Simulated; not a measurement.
# Cu4Pb2O4, PBE +U: a self-consistent calculation at fixed positions

Program: an electronic-structure code (development build), plane waves with its own PAW datasets. The cell is strained, with displaced atoms. It was generated, and needn't be a real material.

## Input

Lengths are in Å, energies in eV and positions fractional. Keys for the starting density, mixing and convergence are left out.

```yaml
crystal:
  lattice:
    - [4.259208, 4.236926, 0.010645]
    - [4.231466, -4.209408, -0.030595]
    - [4.216475, -0.008389, -4.512909]
  atoms:
    - { symbol: Cu, position: [0.011294, 0.992129, 0.006232] }
    - { symbol: Cu, position: [0.982846, 0.023642, 0.494387] }
    - { symbol: Pb, position: [0.372373, 0.620555, 0.743723] }
    - { symbol: Pb, position: [0.618218, 0.384572, 0.236501] }
    - { symbol: O, position: [0.355936, 0.020238, 0.765882] }
    - { symbol: O, position: [0.990156, 0.646361, 0.694047] }
    - { symbol: O, position: [0.650529, 0.990133, 0.214367] }
    - { symbol: O, position: [0.002798, 0.344999, 0.28361] }
    - { symbol: Cu, position: [0.487513, 0.997733, 0.007282] }
    - { symbol: Cu, position: [0.989089, 0.508649, 0.495906] }
kpoints:
  mp_grid: { grid: [4, 4, 4], shift: [0.5, 0.0, 0.0] }
magnetization:
  spin_polarized: true
scf:
  occupations: { method: fermi_dirac }
hamiltonian:
  pseudopotentials: { kind: paw }
  xc: pbe
  hubbard:
    projectors: all-electron-ortho-atomic
    sites: [{ species: Cu, l: d, u: 6.11, j: 0.7 }]
basis:
  ecutwfc: 420
```

## Result

- Free energy: -52576.5610 eV per cell, -5257.6561 eV per atom (its zero depends on the PAW datasets)
- Energy extrapolated to zero smearing: -52576.5605 eV per cell
- Valence electrons: 128
- k-points at the start of the run: 32
- Spin: collinear, with every site's spin moment under 0.01 μB

Electrons near each atom are the smooth valence density's integral over a sphere (radii in Å: Cu 1.40, Pb 1.40, O 0.95). The spheres may overlap, only waves up to 11 Å⁻¹ are summed, and the values aren't ionic charges.

| Atom | Electrons |
|---|---|
| Cu 1 | 18.95 |
| Cu 2 | 19.29 |
| Pb 3 | 11.83 |
| Pb 4 | 11.84 |
| O 5 | 5.62 |
| O 6 | 5.63 |
| O 7 | 5.59 |
| O 8 | 5.71 |
| Cu 9 | 18.66 |
| Cu 10 | 18.98 |

Long-wave Fourier components of the smooth valence density, as the integral over the cell of the density times exp(-iG·r), in electrons:

| h k l | d, Å | Re | Im |
|---|---|---|---|
| 1 0 0 | 5.020 | 23.0 | 0.38 |
| 0 1 1 | 4.984 | 15.5 | -0.19 |
| 1 0 1 | 4.975 | -15.4 | -5.13 |
| 0 1 0 | 4.966 | 22.7 | -0.78 |
| 0 0 1 | 4.503 | -0.78 | -2.51 |
| 1 1 1 | 4.245 | 0.22 | -1.71 |
| 1 -1 0 | 4.223 | -10.6 | -0.86 |
| 1 -1 -1 | 3.095 | 1.39 | -4.00 |
| 1 1 0 | 3.095 | 3.67 | -2.24 |
| 1 1 2 | 3.083 | 0.97 | -1.94 |
| 1 -1 1 | 3.065 | 0.66 | -5.23 |
| 2 0 1 | 3.004 | -26.5 | -9.34 |
| 0 2 1 | 2.984 | 27.2 | 7.13 |
| 1 0 -1 | 2.696 | -46.1 | -2.73 |

This state isn't known to be the ground state.
